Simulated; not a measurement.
# Mn3Br10, r2SCAN: a self-consistent calculation at fixed positions

Program: an electronic-structure code (development build), plane waves with its own PAW datasets. The system is an isolated atom, molecule or cluster in a periodic box.

## Input

Lengths are in Å, energies in eV and positions fractional. Keys for the starting density, mixing and convergence are left out.

```yaml
crystal:
  lattice:
    - [14.326433, 0.0, 0.0]
    - [0.0, 19.880681, 0.0]
    - [0.0, 0.0, 16.217182]
  atoms:
    - { symbol: Mn, position: [0.51269012, 0.527740564, 0.499391444] }
    - { symbol: Br, position: [0.484423664, 0.48463225, 0.34453319] }
    - { symbol: Br, position: [0.542813764, 0.56716529, 0.652847352] }
    - { symbol: Br, position: [0.390417862, 0.430359793, 0.539697206] }
    - { symbol: Br, position: [0.384130391, 0.623682251, 0.49008396] }
    - { symbol: Br, position: [0.642056918, 0.434494233, 0.499787284] }
    - { symbol: Br, position: [0.629513875, 0.624275206, 0.457317349] }
    - { symbol: Mn, position: [0.500738615, 0.371881499, 0.428424848] }
    - { symbol: Mn, position: [0.524791644, 0.682099088, 0.570251429] }
    - { symbol: Br, position: [0.60741304, 0.312095032, 0.316210768] }
    - { symbol: Br, position: [0.357943082, 0.31265725, 0.351325885] }
    - { symbol: Br, position: [0.419370468, 0.742058749, 0.683789232] }
    - { symbol: Br, position: [0.513707993, 0.257941251, 0.511533191] }
kpoints:
  mp_grid: { grid: [1, 1, 1], shift: [0.0, 0.0, 0.0] }
magnetization:
  spin_polarized: false
scf:
  occupations: { method: fermi_dirac }
  lower_state_search: "off"
hamiltonian:
  pseudopotentials: { kind: paw }
  xc: r2scan
basis:
  ecutwfc: 500
```

## Result

- Free energy: -39638.1852 eV per cell, -3049.0912 eV per atom (its zero depends on the PAW datasets)
- Energy extrapolated to zero smearing: -39637.6683 eV per cell
- Valence electrons: 115
- k-points at the start of the run: 1
- Spin: not polarised

Electrons near each atom are the smooth valence density's integral over a sphere (radii in Å: Mn 1.40, Br 1.40). The spheres may overlap, only waves up to 11 Å⁻¹ are summed, and the values aren't ionic charges.

| Atom | Electrons |
|---|---|
| Mn 1 | 13.93 |
| Br 2 | 5.98 |
| Br 3 | 5.98 |
| Br 4 | 5.97 |
| Br 5 | 5.98 |
| Br 6 | 5.99 |
| Br 7 | 6.01 |
| Mn 8 | 13.88 |
| Mn 9 | 13.77 |
| Br 10 | 5.89 |
| Br 11 | 5.89 |
| Br 12 | 5.93 |
| Br 13 | 5.90 |

Long-wave Fourier components of the smooth valence density, as its integral over the cell times exp(-iG·r), in electrons:

| h k l | d, Å | Re | Im |
|---|---|---|---|
| 0 1 0 | 19.881 | -72.2 | -1.40 |
| 0 0 1 | 16.217 | -91.9 | -5.81 |
| 1 0 0 | 14.326 | -98.1 | 2.15 |
| 0 1 1 | 12.566 | 33.2 | 6.77 |
| 0 1 -1 | 12.566 | 87.2 | -6.28 |
| 1 1 0 | 11.623 | 61.7 | -4.04 |
| 1 -1 0 | 11.623 | 61.8 | -3.36 |
| 1 0 1 | 10.737 | 80.5 | 0.03 |
| 1 0 -1 | 10.737 | 77.0 | -5.97 |
| 0 2 0 | 9.940 | 0.78 | 0.96 |
| 1 1 1 | 9.447 | -26.4 | 0.39 |
| 1 1 -1 | 9.447 | -73.2 | 6.41 |
| 1 -1 1 | 9.447 | -75.3 | -4.45 |
| 1 -1 -1 | 9.447 | -30.7 | 10.1 |

This state isn't known to be the ground state.
